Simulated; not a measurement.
# Ce2Te8, a composed functional: a self-consistent calculation at fixed positions

Program: an electronic-structure code (development build), plane waves with its own PAW datasets. The cell is disordered. It was generated, and needn't be a real material.

## Input

Lengths are in Å, energies in eV and positions fractional. Keys for the starting density, mixing and convergence are left out.

```yaml
crystal:
  lattice:
    - [5.341918, 0.009975, 0.794681]
    - [-1.510681, 6.870073, -1.94722]
    - [0.722252, -0.647497, 9.217581]
  atoms:
    - { symbol: Ce, position: [0.577737, 0.405699, 0.986055] }
    - { symbol: Ce, position: [0.15554, 0.200653, 0.653086] }
    - { symbol: Te, position: [0.757511, 0.94233, 0.895465] }
    - { symbol: Te, position: [0.422714, 0.78373, 0.579755] }
    - { symbol: Te, position: [0.845802, 0.557901, 0.639281] }
    - { symbol: Te, position: [0.045017, 0.158622, 0.17887] }
    - { symbol: Te, position: [0.087791, 0.606619, 0.322189] }
    - { symbol: Te, position: [0.461277, 0.934359, 0.21383] }
    - { symbol: Te, position: [0.190283, 0.68354, 0.926123] }
    - { symbol: Te, position: [0.535995, 0.38288, 0.360165] }
kpoints:
  mp_grid: { grid: [4, 3, 2], shift: [0.5, 0.0, 0.5] }
magnetization:
  spin_polarized: false
scf:
  occupations: { method: fermi_dirac }
  lower_state_search: "off"
hamiltonian:
  pseudopotentials: { kind: paw }
  xc: { exchange: { pbe: 0.55, rpw86: 0.45 }, correlation: lyp }
basis:
  ecutwfc: 420
```

## Result

- Free energy: -69182.7050 eV per cell, -6918.2705 eV per atom (its zero depends on the PAW datasets)
- Energy extrapolated to zero smearing: -69182.3233 eV per cell
- Valence electrons: 152
- k-points at the start of the run: 12
- Spin: not polarised

Electrons near each atom are the smooth valence density's integral over a sphere (radii in Å: Ce 1.40, Te 1.40). The spheres may overlap, only waves up to 11 Å⁻¹ are summed, and the values aren't ionic charges.

| Atom | Electrons |
|---|---|
| Ce 1 | 9.24 |
| Ce 2 | 9.23 |
| Te 3 | 14.12 |
| Te 4 | 14.08 |
| Te 5 | 14.12 |
| Te 6 | 14.07 |
| Te 7 | 14.08 |
| Te 8 | 14.07 |
| Te 9 | 14.11 |
| Te 10 | 14.12 |

Long-wave Fourier components of the smooth valence density, as its integral over the cell times exp(-iG·r), in electrons:

| h k l | d, Å | Re | Im |
|---|---|---|---|
| 0 0 1 | 8.590 | 0.72 | -8.85 |
| 0 1 0 | 6.733 | -8.69 | 15.5 |
| 0 1 -1 | 6.338 | 35.1 | 1.49 |
| 1 0 0 | 5.178 | -3.15 | -8.15 |
| 1 0 1 | 4.769 | -6.33 | 10.4 |
| 1 -1 1 | 4.715 | -0.17 | 18.9 |
| 0 1 1 | 4.646 | 3.11 | -4.26 |
| 1 -1 0 | 4.517 | -15.6 | 3.46 |
| 0 0 2 | 4.295 | -8.82 | 0.53 |
| 0 1 -2 | 4.270 | -1.59 | 23.6 |
| 1 0 -1 | 4.162 | 18.2 | -2.31 |
| 1 -1 2 | 3.834 | 7.35 | -5.75 |
| 1 1 0 | 3.788 | 0.79 | -4.26 |
| 1 0 2 | 3.586 | -15.3 | -0.78 |

This state isn't known to be the ground state.
